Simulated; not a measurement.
# Cs2Au2As2, PBE: a self-consistent calculation at fixed positions

Program: an electronic-structure code (development build), plane waves with its own PAW datasets. The cell is a known structure type with other elements put in, then strained and with its atoms displaced. It was generated, and needn't be a real material.

## Input

Lengths are in Å, energies in eV and positions fractional. Keys for the starting density, mixing and convergence are left out.

```yaml
crystal:
  lattice:
    - [6.154233, 0.005542, -0.060471]
    - [0.004753, 5.23728, -0.028134]
    - [-0.069828, -0.037878, 6.894057]
  atoms:
    - { symbol: Cs, position: [0.309029, 0.518833, 0.706081] }
    - { symbol: Cs, position: [0.775942, 0.54536, 0.317314] }
    - { symbol: Au, position: [0.044809, 0.028219, 0.017264] }
    - { symbol: Au, position: [0.508958, 0.966691, 0.021522] }
    - { symbol: As, position: [0.253168, 0.91797, 0.278385] }
    - { symbol: As, position: [0.801197, 0.045921, 0.722777] }
kpoints:
  mp_grid: { grid: [3, 4, 3], shift: [0.5, 0.0, 0.5] }
magnetization:
  spin_polarized: false
scf:
  occupations: { method: cold, width: 0.2874 }
  lower_state_search: "off"
hamiltonian:
  pseudopotentials: { kind: paw }
  xc: pbe
basis:
  ecutwfc: 420
```

## Result

- Free energy: -47353.2881 eV per cell, -7892.2147 eV per atom (its zero depends on the PAW datasets)
- Energy extrapolated to zero smearing: -47353.2936 eV per cell
- Valence electrons: 86
- k-points at the start of the run: 19
- Spin: not polarised

Electrons near each atom are the smooth valence density's integral over a sphere (radii in Å: Cs 1.40, Au 1.40, As 1.40). The spheres may overlap, only waves up to 11 Å⁻¹ are summed, and the values aren't ionic charges.

| Atom | Electrons |
|---|---|
| Cs 1 | 6.69 |
| Cs 2 | 6.70 |
| Au 3 | 17.97 |
| Au 4 | 17.84 |
| As 5 | 14.24 |
| As 6 | 13.87 |

Long-wave Fourier components of the smooth valence density, as its integral over the cell times exp(-iG·r), in electrons:

| h k l | d, Å | Re | Im |
|---|---|---|---|
| 0 0 1 | 6.893 | 24.6 | -3.79 |
| 1 0 0 | 6.153 | 2.03 | -4.01 |
| 0 1 0 | 5.237 | 43.6 | 5.62 |
| 1 0 -1 | 4.636 | 13.5 | -5.91 |
| 1 0 1 | 4.545 | -15.5 | -2.04 |
| 0 1 -1 | 4.192 | 17.9 | 2.04 |
| 0 1 1 | 4.148 | 37.8 | -3.57 |
| 1 1 0 | 3.991 | 11.2 | -9.35 |
| 1 -1 0 | 3.985 | -3.50 | 3.89 |
| 1 1 -1 | 3.486 | 22.7 | -11.9 |
| 1 -1 -1 | 3.457 | 27.6 | -4.25 |
| 0 0 2 | 3.446 | -1.00 | -5.30 |
| 1 -1 1 | 3.443 | -25.7 | 8.97 |
| 1 1 1 | 3.423 | -28.4 | -2.36 |

This state isn't known to be the ground state.
